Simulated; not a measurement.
# Cl4Nb2S4, a composed functional: a self-consistent calculation at fixed positions

Program: an electronic-structure code (development build), plane waves with its own PAW datasets. The cell is strained, with displaced atoms. It was generated, and needn't be a real material.

## Input

Lengths are in Å, energies in eV and positions fractional. Keys for the starting density, mixing and convergence are left out.

```yaml
crystal:
  lattice:
    - [6.04225, -0.015894, 0.197105]
    - [3.035165, -5.395021, 0.155149]
    - [2.118686, 0.057656, -6.255783]
  atoms:
    - { symbol: Cl, position: [0.462979, 0.597562, 0.194254] }
    - { symbol: Cl, position: [0.973059, 0.573092, 0.74218] }
    - { symbol: Cl, position: [0.611371, 0.355406, 0.758359] }
    - { symbol: Cl, position: [0.014808, 0.428639, 0.225398] }
    - { symbol: Nb, position: [0.11881, 0.74966, 0.019173] }
    - { symbol: Nb, position: [0.88667, 0.239835, 0.989786] }
    - { symbol: S, position: [0.859919, 0.02918, 0.289353] }
    - { symbol: S, position: [0.144747, 0.957993, 0.695102] }
    - { symbol: S, position: [0.58394, 0.037195, 0.163547] }
    - { symbol: S, position: [0.331301, 0.030619, 0.852183] }
kpoints:
  mp_grid: { grid: [4, 4, 3], shift: [0.0, 0.5, 0.5] }
magnetization:
  spin_polarized: false
scf:
  occupations: { method: methfessel_paxton, width: 0.0403 }
  lower_state_search: "off"
hamiltonian:
  pseudopotentials: { kind: paw }
  xc: { exchange: { b88: 0.37, pbe: 0.63 }, correlation: pbesol }
basis:
  ecutwfc: 420
```

## Result

- Free energy: -17097.5633 eV per cell, -1709.7563 eV per atom (its zero depends on the PAW datasets)
- Energy extrapolated to zero smearing: -17097.5633 eV per cell
- Valence electrons: 78
- k-points at the start of the run: 24
- Spin: not polarised

Electrons near each atom are the smooth valence density's integral over a sphere (radii in Å: Cl 1.28, Nb 1.40, S 1.32). The spheres may overlap, only waves up to 11 Å⁻¹ are summed, and the values aren't ionic charges.

| Atom | Electrons |
|---|---|
| Cl 1 | 6.34 |
| Cl 2 | 6.21 |
| Cl 3 | 6.29 |
| Cl 4 | 6.29 |
| Nb 5 | 11.63 |
| Nb 6 | 11.94 |
| S 7 | 5.84 |
| S 8 | 5.74 |
| S 9 | 5.40 |
| S 10 | 5.72 |

Long-wave Fourier components of the smooth valence density, as the integral over the cell of the density times exp(-iG·r), in electrons:

| h k l | d, Å | Re | Im |
|---|---|---|---|
| 0 0 1 | 6.321 | 27.3 | -0.53 |
| 0 1 0 | 5.386 | 0.28 | -2.71 |
| 1 1 0 | 5.121 | 14.8 | -1.16 |
| 1 0 0 | 5.074 | 15.8 | 0.83 |
| 1 0 1 | 4.592 | 12.1 | 0.42 |
| 1 1 1 | 4.569 | 14.5 | -0.55 |
| 0 1 -1 | 4.141 | -1.29 | -1.15 |
| 0 1 1 | 4.059 | 2.90 | -0.36 |
| 1 1 -1 | 3.571 | 4.34 | -1.24 |
| 1 0 -1 | 3.528 | 4.36 | -2.35 |
| 0 0 2 | 3.160 | -6.61 | -4.53 |
| 1 0 2 | 3.070 | 6.05 | -1.65 |
| 1 2 0 | 3.067 | -6.49 | 0.22 |
| 1 1 2 | 3.046 | 10.4 | -1.40 |

This state isn't known to be the ground state.
